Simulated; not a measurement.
# Pr2H2Ge2, LDA: a self-consistent calculation at fixed positions

Program: an electronic-structure code (development build), plane waves with its own PAW datasets. The cell is a known structure type with other elements put in, at an estimated volume. It was generated, and needn't be a real material.

## Input

Lengths are in Å, energies in eV and positions fractional. Keys for the starting density, mixing and convergence are left out.

```yaml
crystal:
  lattice:
    - [0.0, 4.03430318, 0.0]
    - [4.03430318, 0.0, 0.0]
    - [2.01715159, 2.01715159, -6.94341299]
  atoms:
    - { symbol: Pr, position: [0.5829, 0.5829, 0.8342], spin: 2.0 }
    - { symbol: Pr, position: [0.3329, 0.8329, 0.3342], spin: 2.0 }
    - { symbol: H, position: [0.1686, 0.1686, 0.6628], spin: 0.0 }
    - { symbol: H, position: [0.9186, 0.4186, 0.1628], spin: 0.0 }
    - { symbol: Ge, position: [0.0, 0.0, 0.0], spin: 0.0 }
    - { symbol: Ge, position: [0.75, 0.25, 0.5], spin: 0.0 }
kpoints:
  mp_grid: { grid: [5, 5, 3], shift: [0.5, 0.5, 0.0] }
magnetization:
  spin_polarized: true
scf:
  occupations: { method: fermi_dirac }
  lower_state_search: "off"
hamiltonian:
  pseudopotentials: { kind: paw }
  xc: lda
basis:
  ecutwfc: 420
```

## Result

- Free energy: -21967.4585 eV per cell, -3661.2431 eV per atom (its zero depends on the PAW datasets)
- Energy extrapolated to zero smearing: -21967.1118 eV per cell
- Valence electrons: 56
- k-points at the start of the run: 24
- Spin: collinear
- Total spin moment of the cell: about 4.2 μB

Electrons near each atom are the smooth valence density's integral over a sphere (radii in Å: Pr 1.40, H 0.66, Ge 1.40). The spheres may overlap, only waves up to 11 Å⁻¹ are summed, and the values aren't ionic charges. The spin moments are the program's own, from other spheres that don't overlap.

| Atom | Electrons | Spin moment, μB |
|---|---|---|
| Pr 1 | 10.46 | 2.03 |
| Pr 2 | 10.46 | 2.03 |
| H 3 | 0.49 | -0.01 |
| H 4 | 0.49 | -0.01 |
| Ge 5 | 12.93 | -0.03 |
| Ge 6 | 12.93 | -0.03 |

Long-wave Fourier components of the smooth valence density, as its integral over the cell times exp(-iG·r), in electrons:

| h k l | d, Å | Re | Im |
|---|---|---|---|
| 0 1 0 | 3.874 | 8.07 | -1.73 |
| 0 1 1 | 3.874 | 8.07 | 1.73 |
| 1 0 0 | 3.874 | 1.73 | 8.07 |
| 1 0 1 | 3.874 | 1.73 | -8.07 |
| 0 0 2 | 3.472 | 13.9 | 10.7 |
| 0 1 2 | 3.041 | 3.37 | -14.9 |
| 0 1 -1 | 3.041 | 3.37 | 14.9 |
| 1 0 2 | 3.041 | 14.9 | 3.37 |
| 1 0 -1 | 3.041 | 14.9 | -3.37 |
| 1 1 0 | 2.639 | 21.8 | -8.92 |
| 1 1 2 | 2.639 | 21.8 | 8.92 |
| 1 -1 1 | 2.639 | 21.8 | 8.92 |
| 1 -1 -1 | 2.639 | 21.8 | -8.92 |
| 0 1 3 | 2.288 | 13.5 | 9.06 |

This state isn't known to be the ground state. An open f shell has many self-consistent states, and a run often ends in a higher one.
